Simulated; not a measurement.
# Na3F2O3Mo, r2SCAN: a self-consistent calculation at fixed positions

Program: an electronic-structure code (development build), plane waves with its own PAW datasets. The cell is a crystal's, with a point defect. It was generated, and needn't be a real material.

## Input

Lengths are in Å, energies in eV and positions fractional. Keys for the starting density, mixing and convergence are left out.

```yaml
crystal:
  lattice:
    - [-0.000165, -3.209087, 4.616441]
    - [2.712509, -1.715764, -4.616164]
    - [5.829482, -0.000726, -0.000713]
  atoms:
    - { symbol: Na, position: [0.25531, 0.488746, 0.314472] }
    - { symbol: F, position: [0.787967, 0.957461, 0.698274] }
    - { symbol: F, position: [0.162968, 0.484865, 0.69906] }
    - { symbol: O, position: [0.259799, 0.142275, 0.168359] }
    - { symbol: O, position: [0.698749, 0.951981, 0.154031] }
    - { symbol: O, position: [0.89188, 0.610217, 0.119096] }
    - { symbol: Mo, position: [0.021611, 0.018346, 0.012516] }
    - { symbol: Na, position: [0.745079, 0.487572, 0.772709] }
    - { symbol: Na, position: [0.49883, 0.000277, 0.488366] }
kpoints:
  mp_grid: { grid: [4, 5, 4], shift: [0.5, 0.5, 0.5] }
magnetization:
  spin_polarized: false
scf:
  occupations: { method: fermi_dirac }
  lower_state_search: "off"
hamiltonian:
  pseudopotentials: { kind: paw }
  xc: r2scan
total_charge: 2
basis:
  ecutwfc: 500
```

## Result

- Free energy: -12772.8938 eV per cell, -1419.2104 eV per atom (its zero depends on the PAW datasets)
- Energy extrapolated to zero smearing: -12772.7717 eV per cell
- Valence electrons: 71
- k-points at the start of the run: 40
- Spin: not polarised

Electrons near each atom are the smooth valence density's integral over a sphere (radii in Å: Na 1.40, F 0.96, O 0.95, Mo 1.40). The spheres may overlap, only waves up to 11 Å⁻¹ are summed, and the values aren't ionic charges.

| Atom | Electrons |
|---|---|
| Na 1 | 8.25 |
| F 2 | 6.62 |
| F 3 | 6.71 |
| O 4 | 5.76 |
| O 5 | 5.60 |
| O 6 | 5.59 |
| Mo 7 | 14.04 |
| Na 8 | 8.18 |
| Na 9 | 8.42 |

Long-wave Fourier components of the smooth valence density, as its integral over the cell times exp(-iG·r), in electrons:

| h k l | d, Å | Re | Im |
|---|---|---|---|
| 0 0 1 | 4.841 | 6.33 | -1.56 |
| 0 1 1 | 4.617 | 4.71 | -6.50 |
| 1 0 0 | 4.616 | 8.96 | 2.56 |
| 1 -1 0 | 4.616 | 5.95 | 7.74 |
| 1 -1 -1 | 4.045 | 16.1 | -6.52 |
| 1 0 1 | 4.044 | 3.82 | 8.27 |
| 0 1 0 | 4.043 | 5.94 | -0.19 |
| 0 1 2 | 2.911 | 23.5 | -9.00 |
| 1 0 -1 | 2.910 | 25.9 | 1.75 |
| 1 -1 1 | 2.910 | 15.8 | -11.9 |
| 1 1 1 | 2.811 | 12.1 | -1.70 |
| 1 -2 -1 | 2.811 | 18.1 | 6.20 |
| 2 -1 0 | 2.811 | 20.3 | -2.09 |
| 1 -1 -2 | 2.495 | -1.96 | -2.43 |

This state isn't known to be the ground state.
